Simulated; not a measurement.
# ReBr6K2, a composed functional: a self-consistent calculation at fixed positions

Program: an electronic-structure code (development build), plane waves with its own PAW datasets. The cell is strained, with displaced atoms. It was generated, and needn't be a real material.

## Input

Lengths are in Å, energies in eV and positions fractional. Keys for the starting density, mixing and convergence are left out.

```yaml
crystal:
  lattice:
    - [-0.018782, 5.199287, 5.218372]
    - [5.199534, 0.017966, 5.181624]
    - [5.225162, 5.188167, -0.007662]
  atoms:
    - { symbol: Re, position: [0.991482, 0.003327, 0.015663] }
    - { symbol: Br, position: [0.74741, 0.276408, 0.229798] }
    - { symbol: Br, position: [0.237997, 0.773439, 0.229795] }
    - { symbol: Br, position: [0.232681, 0.736229, 0.748709] }
    - { symbol: Br, position: [0.808742, 0.210372, 0.749123] }
    - { symbol: Br, position: [0.238968, 0.262807, 0.752129] }
    - { symbol: Br, position: [0.800047, 0.73931, 0.252615] }
    - { symbol: K, position: [0.250163, 0.278452, 0.236781] }
    - { symbol: K, position: [0.762349, 0.757554, 0.732286] }
kpoints:
  mp_grid: { grid: [3, 3, 3], shift: [0.0, 0.0, 0.5] }
magnetization:
  spin_polarized: false
scf:
  occupations: { method: methfessel_paxton, width: 0.0438 }
  lower_state_search: "off"
hamiltonian:
  pseudopotentials: { kind: paw }
  xc: { exchange: { pbe: 0.59, rpw86: 0.41 }, correlation: pbe }
basis:
  ecutwfc: 420
```

## Result

- Free energy: -30780.3148 eV per cell, -3420.0350 eV per atom (its zero depends on the PAW datasets)
- Energy extrapolated to zero smearing: -30780.3138 eV per cell
- Valence electrons: 75
- k-points at the start of the run: 14
- Spin: not polarised

Electrons near each atom are the smooth valence density's integral over a sphere (radii in Å: Re 1.40, Br 1.40, K 1.40). The spheres may overlap, only waves up to 11 Å⁻¹ are summed, and the values aren't ionic charges.

| Atom | Electrons |
|---|---|
| Re 1 | 13.62 |
| Br 2 | 6.08 |
| Br 3 | 6.18 |
| Br 4 | 6.04 |
| Br 5 | 6.21 |
| Br 6 | 6.08 |
| Br 7 | 6.19 |
| K 8 | 7.79 |
| K 9 | 7.79 |

Long-wave Fourier components of the smooth valence density, as the integral over the cell of the density times exp(-iG·r), in electrons:

| h k l | d, Å | Re | Im |
|---|---|---|---|
| 1 0 0 | 6.034 | 18.3 | -0.07 |
| 0 0 1 | 6.017 | 13.7 | -1.04 |
| 1 1 1 | 6.005 | 14.2 | -1.20 |
| 0 1 0 | 5.977 | 11.5 | 0.03 |
| 0 1 1 | 5.222 | 8.05 | -0.53 |
| 1 1 0 | 5.204 | 8.39 | 3.13 |
| 1 0 1 | 5.185 | 8.51 | -0.60 |
| 1 0 -1 | 3.702 | 13.4 | -0.85 |
| 2 1 1 | 3.683 | 14.6 | 3.19 |
| 1 1 2 | 3.682 | 13.5 | -3.86 |
| 1 -1 0 | 3.677 | 14.1 | 1.34 |
| 1 2 1 | 3.670 | 13.5 | -1.88 |
| 0 1 -1 | 3.663 | 13.4 | -2.44 |
| 1 -1 -1 | 3.154 | 11.0 | 0.79 |

This state isn't known to be the ground state.
